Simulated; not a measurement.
# Cl8Th2, PBE: a self-consistent calculation at fixed positions

Program: an electronic-structure code (development build), plane waves with its own PAW datasets. The cell is disordered. It was generated, and needn't be a real material.

## Input

Lengths are in Å, energies in eV and positions fractional. Keys for the starting density, mixing and convergence are left out.

```yaml
crystal:
  lattice:
    - [7.70864, 1.000915, -1.936849]
    - [-0.45688, 6.47469, -0.407313]
    - [0.609726, -0.295484, 5.262109]
  atoms:
    - { symbol: Cl, position: [0.291018, 0.358608, 0.857472] }
    - { symbol: Cl, position: [0.564905, 0.443708, 0.588035] }
    - { symbol: Cl, position: [0.9571, 0.303862, 0.786082] }
    - { symbol: Cl, position: [0.928726, 0.922989, 0.824322] }
    - { symbol: Cl, position: [0.269006, 0.334867, 0.346214] }
    - { symbol: Cl, position: [0.616791, 0.844208, 0.635431] }
    - { symbol: Cl, position: [0.159838, 0.035793, 0.565485] }
    - { symbol: Cl, position: [0.731382, 0.11978, 0.367608] }
    - { symbol: Th, position: [0.36606, 0.850031, 0.083118] }
    - { symbol: Th, position: [0.912615, 0.635537, 0.281308] }
kpoints:
  mp_grid: { grid: [3, 3, 4], shift: [0.5, 0.5, 0.5] }
magnetization:
  spin_polarized: false
scf:
  occupations: { method: fermi_dirac }
  lower_state_search: "off"
hamiltonian:
  pseudopotentials: { kind: paw }
  xc: pbe
total_charge: -1
basis:
  ecutwfc: 420
```

## Result

- Free energy: -35099.3261 eV per cell, -3509.9326 eV per atom (its zero depends on the PAW datasets)
- Energy extrapolated to zero smearing: -35099.1518 eV per cell
- Valence electrons: 81
- k-points at the start of the run: 18
- Spin: not polarised

Electrons near each atom are the smooth valence density's integral over a sphere (radii in Å: Cl 1.28, Th 1.40). The spheres may overlap, only waves up to 11 Å⁻¹ are summed, and the values aren't ionic charges.

| Atom | Electrons |
|---|---|
| Cl 1 | 6.20 |
| Cl 2 | 6.21 |
| Cl 3 | 6.24 |
| Cl 4 | 6.22 |
| Cl 5 | 6.19 |
| Cl 6 | 6.22 |
| Cl 7 | 6.24 |
| Cl 8 | 6.17 |
| Th 9 | 8.34 |
| Th 10 | 8.32 |

Long-wave Fourier components of the smooth valence density, as its integral over the cell times exp(-iG·r), in electrons:

| h k l | d, Å | Re | Im |
|---|---|---|---|
| 1 0 0 | 7.924 | 3.35 | -2.34 |
| 0 1 0 | 6.442 | 3.76 | -1.75 |
| 0 0 1 | 5.220 | -8.13 | 4.23 |
| 1 1 0 | 5.141 | -4.89 | -0.59 |
| 1 -1 0 | 4.867 | 8.22 | 3.61 |
| 1 0 -1 | 4.642 | 3.35 | -8.79 |
| 0 1 -1 | 4.310 | -4.75 | 2.68 |
| 1 0 1 | 4.123 | 1.49 | -5.57 |
| 1 1 -1 | 4.037 | -5.88 | -6.86 |
| 2 0 0 | 3.962 | -2.53 | 6.74 |
| 0 1 1 | 3.841 | 4.41 | 7.42 |
| 1 -1 1 | 3.577 | -12.4 | 13.3 |
| 1 -1 -1 | 3.543 | -0.18 | -7.22 |
| 2 1 0 | 3.462 | -6.86 | 4.45 |

This state isn't known to be the ground state.
